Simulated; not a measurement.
# W2Rh6, HSE06: a self-consistent calculation at fixed positions

Program: an electronic-structure code (development build), plane waves with its own PAW datasets. The cell matches entry 1523678 of the Crystallography Open Database, at 1.008 times its volume per atom.

## Input

Lengths are in Å, energies in eV and positions fractional. Keys for the starting density, mixing and convergence are left out.

```yaml
crystal:
  lattice:
    - [5.466722, 0.0, 0.0]
    - [-2.733361, 4.734323, 0.0]
    - [0.0, 0.0, 4.360946]
  atoms:
    - { symbol: W, position: [0.3333, 0.6667, 0.25] }
    - { symbol: W, position: [0.6666, 0.3333, 0.75] }
    - { symbol: Rh, position: [0.833, 0.666, 0.25] }
    - { symbol: Rh, position: [0.167, 0.833, 0.75] }
    - { symbol: Rh, position: [0.334, 0.167, 0.25] }
    - { symbol: Rh, position: [0.167, 0.334, 0.75] }
    - { symbol: Rh, position: [0.833, 0.167, 0.25] }
    - { symbol: Rh, position: [0.666, 0.833, 0.75] }
kpoints:
  mp_grid: { grid: [2, 2, 3], shift: [0, 0, 0] }
magnetization:
  spin_polarized: false
scf:
  occupations: { method: fermi_dirac }
hamiltonian:
  pseudopotentials: { kind: paw }
  xc: hse06
basis:
  ecutwfc: 420
```

## Result

The hybrid ran on the mesh above. Its free energy and density were then corrected to a 4×4×4 mesh, by adding the change that a PBE run showed between the two meshes.

- Free energy: -59202.4417 eV per cell, -7400.3052 eV per atom (its zero depends on the PAW datasets)
- Valence electrons: 130
- k-points at the start of the run: 6
- Spin: not polarised

Electrons near each atom are the smooth valence density's integral over a sphere (radii in Å: W 1.40, Rh 1.40). The spheres may overlap, only waves up to 11 Å⁻¹ are summed, and the values aren't ionic charges.

| Atom | Electrons |
|---|---|
| W 1 | 12.40 |
| W 2 | 12.40 |
| Rh 3 | 16.59 |
| Rh 4 | 16.59 |
| Rh 5 | 16.59 |
| Rh 6 | 16.59 |
| Rh 7 | 16.59 |
| Rh 8 | 16.59 |

Long-wave Fourier components of the smooth valence density, as its integral over the cell times exp(-iG·r), in electrons:

| h k l | d, Å | Re | Im |
|---|---|---|---|
| 0 1 0 | 4.734 | 3.25 | 0.00 |
| 1 0 0 | 4.734 | 3.24 | 0.00 |
| 1 -1 0 | 4.734 | 3.24 | 0.00 |
| 0 1 1 | 3.208 | -6.23 | 0.00 |
| 0 1 -1 | 3.208 | 6.23 | 0.00 |
| 1 0 1 | 3.208 | 6.23 | 0.00 |
| 1 0 -1 | 3.208 | -6.23 | 0.00 |
| 1 -1 1 | 3.208 | -6.23 | 0.00 |
| 1 -1 -1 | 3.208 | 6.23 | 0.00 |
| 1 1 0 | 2.733 | -6.77 | 0.00 |
| 1 -2 0 | 2.733 | -6.77 | 0.00 |
| 2 -1 0 | 2.733 | -6.77 | 0.01 |
| 0 2 0 | 2.367 | -30.3 | 0.00 |
| 2 0 0 | 2.367 | -30.3 | 0.00 |

This state isn't known to be the ground state.
